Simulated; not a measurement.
# Ga8Li8S15, r2SCAN: a self-consistent calculation at fixed positions

Program: an electronic-structure code (development build), plane waves with its own PAW datasets. The cell is a crystal's, with a point defect. It was generated, and needn't be a real material.

## Input

Lengths are in Å, energies in eV and positions fractional. Keys for the starting density, mixing and convergence are left out.

```yaml
crystal:
  lattice:
    - [6.563096, 0.053797, -0.124135]
    - [0.064944, 7.708896, -0.133551]
    - [-0.236995, -0.211208, 12.60857]
  atoms:
    - { symbol: Ga, position: [0.076892, 0.8838, 0.309698] }
    - { symbol: Ga, position: [0.065206, 0.887556, 0.811182] }
    - { symbol: Ga, position: [0.916352, 0.124743, 0.066008] }
    - { symbol: Ga, position: [0.943337, 0.126511, 0.560994] }
    - { symbol: Ga, position: [0.42932, 0.377583, 0.067822] }
    - { symbol: Ga, position: [0.433702, 0.374785, 0.559196] }
    - { symbol: Ga, position: [0.577231, 0.632404, 0.300294] }
    - { symbol: Ga, position: [0.583281, 0.618862, 0.807082] }
    - { symbol: Li, position: [0.409545, 0.885651, 0.056822] }
    - { symbol: Li, position: [0.42045, 0.869461, 0.565163] }
    - { symbol: Li, position: [0.594243, 0.104647, 0.304446] }
    - { symbol: Li, position: [0.583861, 0.112746, 0.8122] }
    - { symbol: Li, position: [0.084579, 0.365353, 0.305932] }
    - { symbol: Li, position: [0.07475, 0.382399, 0.798948] }
    - { symbol: Li, position: [0.912258, 0.610842, 0.053788] }
    - { symbol: Li, position: [0.911486, 0.636335, 0.564757] }
    - { symbol: S, position: [0.061621, 0.899975, 0.500428] }
    - { symbol: S, position: [0.068389, 0.885658, 0.995567] }
    - { symbol: S, position: [0.934651, 0.13938, 0.24878] }
    - { symbol: S, position: [0.94489, 0.119298, 0.746354] }
    - { symbol: S, position: [0.418018, 0.371421, 0.240043] }
    - { symbol: S, position: [0.447239, 0.39413, 0.750296] }
    - { symbol: S, position: [0.568595, 0.626234, 0.996133] }
    - { symbol: S, position: [0.912785, 0.647457, 0.250747] }
    - { symbol: S, position: [0.911307, 0.65296, 0.751043] }
    - { symbol: S, position: [0.086105, 0.368302, 0.013036] }
    - { symbol: S, position: [0.078088, 0.360778, 0.502023] }
    - { symbol: S, position: [0.579345, 0.136743, 0.001942] }
    - { symbol: S, position: [0.594432, 0.132832, 0.49718] }
    - { symbol: S, position: [0.395505, 0.874553, 0.258981] }
    - { symbol: S, position: [0.420497, 0.859183, 0.758839] }
kpoints:
  mp_grid: { grid: [3, 3, 2], shift: [0.5, 0.0, 0.0] }
magnetization:
  spin_polarized: false
scf:
  occupations: { method: fermi_dirac }
  lower_state_search: "off"
hamiltonian:
  pseudopotentials: { kind: paw }
  xc: r2scan
basis:
  ecutwfc: 500
```

## Result

- Free energy: -45582.5733 eV per cell, -1470.4056 eV per atom (its zero depends on the PAW datasets)
- Energy extrapolated to zero smearing: -45582.5681 eV per cell
- Valence electrons: 218
- k-points at the start of the run: 10
- Spin: not polarised

Electrons near each atom are the smooth valence density's integral over a sphere (radii in Å: Ga 1.40, Li 1.40, S 1.32). The spheres may overlap, only waves up to 11 Å⁻¹ are summed, and the values aren't ionic charges.

| Atom | Electrons |
|---|---|
| Ga 1 | 12.32 |
| Ga 2 | 12.42 |
| Ga 3 | 12.26 |
| Ga 4 | 12.58 |
| Ga 5 | 12.37 |
| Ga 6 | 11.97 |
| Ga 7 | 12.02 |
| Ga 8 | 12.54 |
| Li 9 | 2.95 |
| Li 10 | 2.61 |
| Li 11 | 2.99 |
| Li 12 | 2.88 |
| Li 13 | 3.12 |
| Li 14 | 2.82 |
| Li 15 | 3.01 |
| Li 16 | 2.71 |
| S 17 | 5.59 |
| S 18 | 5.43 |
| S 19 | 5.47 |
| S 20 | 5.53 |
| S 21 | 5.45 |
| S 22 | 5.55 |
| S 23 | 5.40 |
| S 24 | 5.41 |
| S 25 | 5.50 |
| S 26 | 5.43 |
| S 27 | 5.44 |
| S 28 | 5.45 |
| S 29 | 5.40 |
| S 30 | 5.49 |
| S 31 | 5.46 |

Long-wave Fourier components of the smooth valence density, as its integral over the cell times exp(-iG·r), in electrons:

| h k l | d, Å | Re | Im |
|---|---|---|---|
| 0 0 1 | 12.596 | 6.37 | -1.13 |
| 0 1 0 | 7.705 | 6.26 | -4.80 |
| 0 1 -1 | 6.673 | -2.82 | 4.86 |
| 1 0 0 | 6.559 | 5.69 | -0.56 |
| 0 1 1 | 6.477 | -6.86 | 3.68 |
| 0 0 2 | 6.298 | -7.80 | -3.20 |
| 1 0 -1 | 5.909 | -4.11 | 2.74 |
| 1 0 1 | 5.731 | -7.68 | 3.32 |
| 1 1 0 | 5.034 | 46.1 | 0.42 |
| 0 1 -2 | 4.959 | 39.0 | -44.4 |
| 1 -1 0 | 4.956 | 46.7 | -1.62 |
| 0 1 2 | 4.798 | -31.9 | -36.9 |
| 1 1 -1 | 4.758 | 0.69 | -3.20 |
| 1 0 -2 | 4.630 | 4.37 | -2.49 |

This state isn't known to be the ground state.
